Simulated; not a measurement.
# Zr, r2SCAN: a self-consistent calculation at fixed positions

Program: an electronic-structure code (development build), plane waves with its own PAW datasets. The system is an isolated atom, molecule or cluster in a periodic box.

## Input

Lengths are in Å, energies in eV and positions fractional. Keys for the starting density, mixing and convergence are left out.

```yaml
crystal:
  lattice:
    - [8.298476, 0.0, 0.0]
    - [0.0, 8.699587, 0.0]
    - [0.0, 0.0, 10.156949]
  atoms:
    - { symbol: Zr, position: [0.904046, 0.421311, 0.271142] }
kpoints:
  mp_grid: { grid: [1, 1, 1], shift: [0.0, 0.0, 0.0] }
magnetization:
  spin_polarized: false
scf:
  occupations: { method: gaussian, width: 0.1509 }
  lower_state_search: "off"
hamiltonian:
  pseudopotentials: { kind: paw }
  xc: r2scan
basis:
  ecutwfc: 500
```

## Result

- Free energy: -4187.4849 eV per cell, -4187.4849 eV per atom (its zero depends on the PAW datasets)
- Energy extrapolated to zero smearing: -4187.3355 eV per cell
- Valence electrons: 12
- k-points at the start of the run: 1
- Spin: not polarised

Electrons near each atom are the smooth valence density's integral over a sphere (radii in Å: Zr 1.40). The spheres may overlap, only waves up to 11 Å⁻¹ are summed, and the values aren't ionic charges.

| Atom | Electrons |
|---|---|
| Zr 1 | 9.65 |

Long-wave Fourier components of the smooth valence density, as its integral over the cell times exp(-iG·r), in electrons:

| h k l | d, Å | Re | Im |
|---|---|---|---|
| 0 0 1 | 10.157 | -1.46 | -10.9 |
| 0 1 0 | 8.700 | -9.37 | -5.06 |
| 1 0 0 | 8.299 | 8.67 | 5.97 |
| 0 1 1 | 6.607 | -3.49 | 9.22 |
| 0 1 -1 | 6.607 | 5.79 | -7.98 |
| 1 0 1 | 6.426 | 4.42 | -8.69 |
| 1 0 -1 | 6.426 | -6.54 | 7.23 |
| 1 1 0 | 6.005 | -4.33 | -8.45 |
| 1 -1 0 | 6.005 | -9.44 | -1.03 |
| 1 1 1 | 5.169 | -7.29 | 5.05 |
| 1 1 -1 | 5.169 | 8.36 | -2.96 |
| 1 -1 1 | 5.169 | 0.22 | 8.87 |
| 1 -1 -1 | 5.169 | 2.12 | -8.61 |
| 0 0 2 | 5.079 | -8.50 | 2.31 |

A later search on this cell and these settings reached a state 272 meV per atom lower, so the state above isn't the ground state.
